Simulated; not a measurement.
# Cu2F8K4, a composed functional: a self-consistent calculation at fixed positions

Program: an electronic-structure code (development build), plane waves with its own PAW datasets. The cell is a known structure type with other elements put in, then strained and with its atoms displaced. It was generated, and needn't be a real material.

## Input

Lengths are in Å, energies in eV and positions fractional. Keys for the starting density, mixing and convergence are left out.

```yaml
crystal:
  lattice:
    - [3.573091, -0.013816, 0.004636]
    - [-0.039626, 10.27785, 0.023653]
    - [-0.258697, 0.015184, 6.111085]
  atoms:
    - { symbol: Cu, position: [0.047925, 0.987231, 0.039445] }
    - { symbol: Cu, position: [0.028159, 0.474845, 0.526876] }
    - { symbol: F, position: [0.590265, 0.431329, 0.287888] }
    - { symbol: F, position: [0.410386, 0.99148, 0.220097] }
    - { symbol: F, position: [0.454503, 0.527959, 0.690777] }
    - { symbol: F, position: [0.596216, 0.045445, 0.796382] }
    - { symbol: K, position: [0.573716, 0.198221, 0.418993] }
    - { symbol: K, position: [0.491025, 0.654763, 0.078677] }
    - { symbol: K, position: [0.502043, 0.821465, 0.546192] }
    - { symbol: K, position: [0.481047, 0.316457, 0.933427] }
    - { symbol: F, position: [0.052457, 0.181425, 0.098405] }
    - { symbol: F, position: [0.007539, 0.699839, 0.391946] }
    - { symbol: F, position: [0.981669, 0.808829, 0.838453] }
    - { symbol: F, position: [0.021143, 0.320515, 0.599142] }
kpoints:
  mp_grid: { grid: [5, 2, 3], shift: [0.5, 0.5, 0.5] }
magnetization:
  spin_polarized: false
scf:
  occupations: { method: fermi_dirac, width: 0.0569 }
  lower_state_search: "off"
hamiltonian:
  pseudopotentials: { kind: paw }
  xc: { exchange: pbe, correlation: pbe }
basis:
  ecutwfc: 420
```

## Result

- Free energy: -25873.9437 eV per cell, -1848.1388 eV per atom (its zero depends on the PAW datasets)
- Energy extrapolated to zero smearing: -25873.8687 eV per cell
- Valence electrons: 130
- k-points at the start of the run: 15
- Spin: not polarised

Electrons near each atom are the smooth valence density's integral over a sphere (radii in Å: Cu 1.40, F 0.96, K 1.40). The spheres may overlap, only waves up to 11 Å⁻¹ are summed, and the values aren't ionic charges.

| Atom | Electrons |
|---|---|
| Cu 1 | 18.95 |
| Cu 2 | 19.34 |
| F 3 | 6.68 |
| F 4 | 6.80 |
| F 5 | 6.69 |
| F 6 | 6.63 |
| K 7 | 7.96 |
| K 8 | 7.86 |
| K 9 | 7.95 |
| K 10 | 7.94 |
| F 11 | 6.70 |
| F 12 | 6.68 |
| F 13 | 6.66 |
| F 14 | 6.86 |

Long-wave Fourier components of the smooth valence density, as its integral over the cell times exp(-iG·r), in electrons:

| h k l | d, Å | Re | Im |
|---|---|---|---|
| 0 1 0 | 10.277 | -0.84 | -5.26 |
| 0 0 1 | 6.111 | -3.13 | -2.23 |
| 0 1 1 | 5.264 | 34.2 | -5.98 |
| 0 1 -1 | 5.242 | 37.9 | 7.78 |
| 0 2 0 | 5.139 | 19.2 | 8.38 |
| 0 2 1 | 3.942 | -5.54 | -9.33 |
| 0 2 -1 | 3.924 | 12.4 | -7.69 |
| 1 0 0 | 3.570 | 9.84 | -6.16 |
| 0 3 0 | 3.426 | 4.39 | -7.72 |
| 1 -1 0 | 3.380 | -0.20 | -3.80 |
| 1 1 0 | 3.365 | 3.49 | 0.11 |
| 1 0 -1 | 3.139 | 0.69 | -6.06 |
| 0 0 2 | 3.056 | 23.1 | -10.8 |
| 1 0 1 | 3.029 | -3.91 | -3.33 |

This state isn't known to be the ground state.
